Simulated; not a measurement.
# YCo5, PBE: a self-consistent calculation at fixed positions

Program: an electronic-structure code (development build), plane waves with its own PAW datasets. The cell is strained, with displaced atoms. It was generated, and needn't be a real material.

## Input

Lengths are in Å, energies in eV and positions fractional. Keys for the starting density, mixing and convergence are left out.

```yaml
crystal:
  lattice:
    - [2.323291, 4.073887, -0.030606]
    - [-2.484408, 4.166908, 0.057566]
    - [-0.071425, 0.012609, 3.860727]
  atoms:
    - { symbol: "Y", position: [0.059497, 0.973349, 0.011024] }
    - { symbol: Co, position: [0.449564, 0.532722, 0.491951] }
    - { symbol: Co, position: [0.459558, 0.963536, 0.458824] }
    - { symbol: Co, position: [0.95949, 0.521134, 0.52031] }
    - { symbol: Co, position: [0.341346, 0.299798, 0.051615] }
    - { symbol: Co, position: [0.643549, 0.664362, 0.996134] }
kpoints:
  mp_grid: { grid: [5, 4, 5], shift: [0.5, 0.0, 0.0] }
magnetization:
  spin_polarized: false
scf:
  occupations: { method: fermi_dirac }
  lower_state_search: "off"
hamiltonian:
  pseudopotentials: { kind: paw }
  xc: pbe
basis:
  ecutwfc: 420
```

## Result

- Free energy: -29477.6783 eV per cell, -4912.9464 eV per atom (its zero depends on the PAW datasets)
- Energy extrapolated to zero smearing: -29477.4919 eV per cell
- Valence electrons: 96
- k-points at the start of the run: 51
- Spin: not polarised

Electrons near each atom are the smooth valence density's integral over a sphere (radii in Å: Y 1.40, Co 1.39). The spheres may overlap, only waves up to 11 Å⁻¹ are summed, and the values aren't ionic charges.

| Atom | Electrons |
|---|---|
| Y 1 | 9.29 |
| Co 2 | 17.35 |
| Co 3 | 17.58 |
| Co 4 | 17.10 |
| Co 5 | 17.19 |
| Co 6 | 17.32 |

Long-wave Fourier components of the smooth valence density, as its integral over the cell times exp(-iG·r), in electrons:

| h k l | d, Å | Re | Im |
|---|---|---|---|
| 0 1 0 | 4.220 | -19.0 | 8.07 |
| 1 1 0 | 4.118 | -19.8 | -10.6 |
| 1 0 0 | 4.081 | -23.6 | -7.89 |
| 0 0 1 | 3.859 | -7.33 | -7.16 |
| 0 1 1 | 2.899 | 4.34 | -9.90 |
| 1 0 -1 | 2.844 | 7.06 | -5.02 |
| 1 1 1 | 2.824 | 5.50 | 4.79 |
| 1 1 -1 | 2.808 | 1.42 | -0.50 |
| 0 1 -1 | 2.800 | 10.7 | -3.21 |
| 1 0 1 | 2.765 | -3.10 | 8.43 |
| 1 2 0 | 2.424 | 16.8 | -0.53 |
| 1 -1 0 | 2.401 | 13.1 | -2.31 |
| 2 1 0 | 2.345 | 12.2 | 1.23 |
| 0 2 0 | 2.110 | 17.8 | -4.07 |

This state isn't known to be the ground state.
